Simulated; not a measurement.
# Ag2F2Cl2, PBE: a self-consistent calculation at fixed positions

Program: an electronic-structure code (development build), plane waves with its own PAW datasets. The cell is a known structure type with other elements put in, then strained and with its atoms displaced. It was generated, and needn't be a real material.

## Input

Lengths are in Å, energies in eV and positions fractional. Keys for the starting density, mixing and convergence are left out.

```yaml
crystal:
  lattice:
    - [3.868006, 0.042708, 0.090925]
    - [0.042708, 3.726912, -0.007722]
    - [0.160103, -0.013597, 6.671403]
  atoms:
    - { symbol: Ag, position: [0.996234, 0.494206, 0.192489] }
    - { symbol: Ag, position: [0.508099, 0.994247, 0.795199] }
    - { symbol: F, position: [0.996439, 0.001976, 0.993362] }
    - { symbol: F, position: [0.499982, 0.485679, 0.991361] }
    - { symbol: Cl, position: [0.003403, 0.47938, 0.638914] }
    - { symbol: Cl, position: [0.506546, 0.997367, 0.357491] }
kpoints:
  mp_grid: { grid: [5, 5, 3], shift: [0.5, 0.5, 0.5] }
magnetization:
  spin_polarized: false
scf:
  occupations: { method: fermi_dirac }
  lower_state_search: "off"
hamiltonian:
  pseudopotentials: { kind: paw }
  xc: pbe
basis:
  ecutwfc: 420
```

## Result

- Free energy: -18954.1814 eV per cell, -3159.0302 eV per atom (its zero depends on the PAW datasets)
- Energy extrapolated to zero smearing: -18954.0040 eV per cell
- Valence electrons: 66
- k-points at the start of the run: 38
- Spin: not polarised

Electrons near each atom are the smooth valence density's integral over a sphere (radii in Å: Ag 1.40, F 0.96, Cl 1.28). The spheres may overlap, only waves up to 11 Å⁻¹ are summed, and the values aren't ionic charges.

| Atom | Electrons |
|---|---|
| Ag 1 | 17.75 |
| Ag 2 | 17.77 |
| F 3 | 6.65 |
| F 4 | 6.65 |
| Cl 5 | 6.07 |
| Cl 6 | 6.06 |

Long-wave Fourier components of the smooth valence density, as its integral over the cell times exp(-iG·r), in electrons:

| h k l | d, Å | Re | Im |
|---|---|---|---|
| 0 0 1 | 6.666 | 16.6 | 0.97 |
| 1 0 0 | 3.864 | 0.02 | 1.32 |
| 0 1 0 | 3.726 | 0.06 | -1.11 |
| 1 0 1 | 3.414 | 0.77 | -19.3 |
| 0 0 2 | 3.333 | -11.6 | -0.60 |
| 1 0 -1 | 3.276 | 1.09 | 19.7 |
| 0 1 -1 | 3.259 | -0.45 | -19.5 |
| 0 1 1 | 3.246 | -1.35 | 18.8 |
| 1 1 0 | 2.713 | -18.9 | -0.26 |
| 1 -1 0 | 2.652 | -18.4 | 1.45 |
| 1 0 2 | 2.585 | 0.86 | -19.3 |
| 1 1 1 | 2.539 | 5.60 | 0.68 |
| 1 -1 1 | 2.496 | 5.07 | 0.00 |
| 0 1 -2 | 2.490 | -0.31 | -18.2 |

This state isn't known to be the ground state.
